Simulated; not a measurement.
# S4GeHgCu2, r2SCAN +U: a self-consistent calculation at fixed positions

Program: an electronic-structure code (development build), plane waves with its own PAW datasets. The cell is strained, with displaced atoms. It was generated, and needn't be a real material.

## Input

Lengths are in Å, energies in eV and positions fractional. Keys for the starting density, mixing and convergence are left out.

```yaml
crystal:
  lattice:
    - [-0.135646, 5.496502, 0.004611]
    - [5.627364, -0.135646, 0.025805]
    - [2.72107, 2.675999, -5.20234]
  atoms:
    - { symbol: S, position: [0.41482, 0.387723, 0.763682] }
    - { symbol: S, position: [0.609848, 0.151445, 0.243813] }
    - { symbol: S, position: [0.848666, 0.879916, 0.73757] }
    - { symbol: S, position: [0.143952, 0.599641, 0.292738] }
    - { symbol: Ge, position: [0.499399, 0.449832, 0.041418] }
    - { symbol: Hg, position: [0.015078, 0.97992, 0.024402] }
    - { symbol: Cu, position: [0.761832, 0.277443, 0.490879] }
    - { symbol: Cu, position: [0.263751, 0.789081, 0.46722] }
kpoints:
  mp_grid: { grid: [4, 4, 4], shift: [0.0, 0.5, 0.5] }
magnetization:
  spin_polarized: true
scf:
  occupations: { method: gaussian, width: 0.1188 }
hamiltonian:
  pseudopotentials: { kind: paw }
  xc: r2scan
  hubbard:
    projectors: all-electron-ortho-atomic
    sites: [{ species: Cu, l: d, u_eff: 1.87 }]
basis:
  ecutwfc: 500
```

## Result

- Free energy: -35017.7309 eV per cell, -4377.2164 eV per atom (its zero depends on the PAW datasets)
- Energy extrapolated to zero smearing: -35017.7309 eV per cell
- Valence electrons: 96
- k-points at the start of the run: 32
- Spin: collinear, with every site's spin moment under 0.01 μB

Electrons near each atom are the smooth valence density's integral over a sphere (radii in Å: S 1.32, Ge 1.40, Hg 1.40, Cu 1.40). The spheres may overlap, only waves up to 11 Å⁻¹ are summed, and the values aren't ionic charges.

| Atom | Electrons |
|---|---|
| S 1 | 5.46 |
| S 2 | 5.78 |
| S 3 | 5.33 |
| S 4 | 5.58 |
| Ge 5 | 13.47 |
| Hg 6 | 18.60 |
| Cu 7 | 18.73 |
| Cu 8 | 18.79 |

Long-wave Fourier components of the smooth valence density, as the integral over the cell of the density times exp(-iG·r), in electrons:

| h k l | d, Å | Re | Im |
|---|---|---|---|
| 0 0 1 | 5.217 | -6.84 | -9.90 |
| 0 1 0 | 4.969 | 5.23 | -2.66 |
| 0 1 1 | 4.930 | 5.27 | -1.73 |
| 1 0 0 | 4.864 | 2.52 | -0.89 |
| 1 0 1 | 4.856 | -1.05 | -1.07 |
| 1 -1 0 | 4.028 | -6.91 | -10.7 |
| 1 1 1 | 3.836 | -6.01 | 3.64 |
| 1 -1 1 | 3.196 | 49.9 | 8.42 |
| 1 -1 -1 | 3.180 | 53.5 | -12.9 |
| 1 1 0 | 3.102 | 51.0 | 5.87 |
| 1 1 2 | 3.079 | 49.3 | -16.3 |
| 0 1 -1 | 2.970 | 2.01 | -1.88 |
| 0 1 2 | 2.946 | -0.35 | -1.56 |
| 1 0 -1 | 2.941 | 5.68 | -1.69 |

This state isn't known to be the ground state.
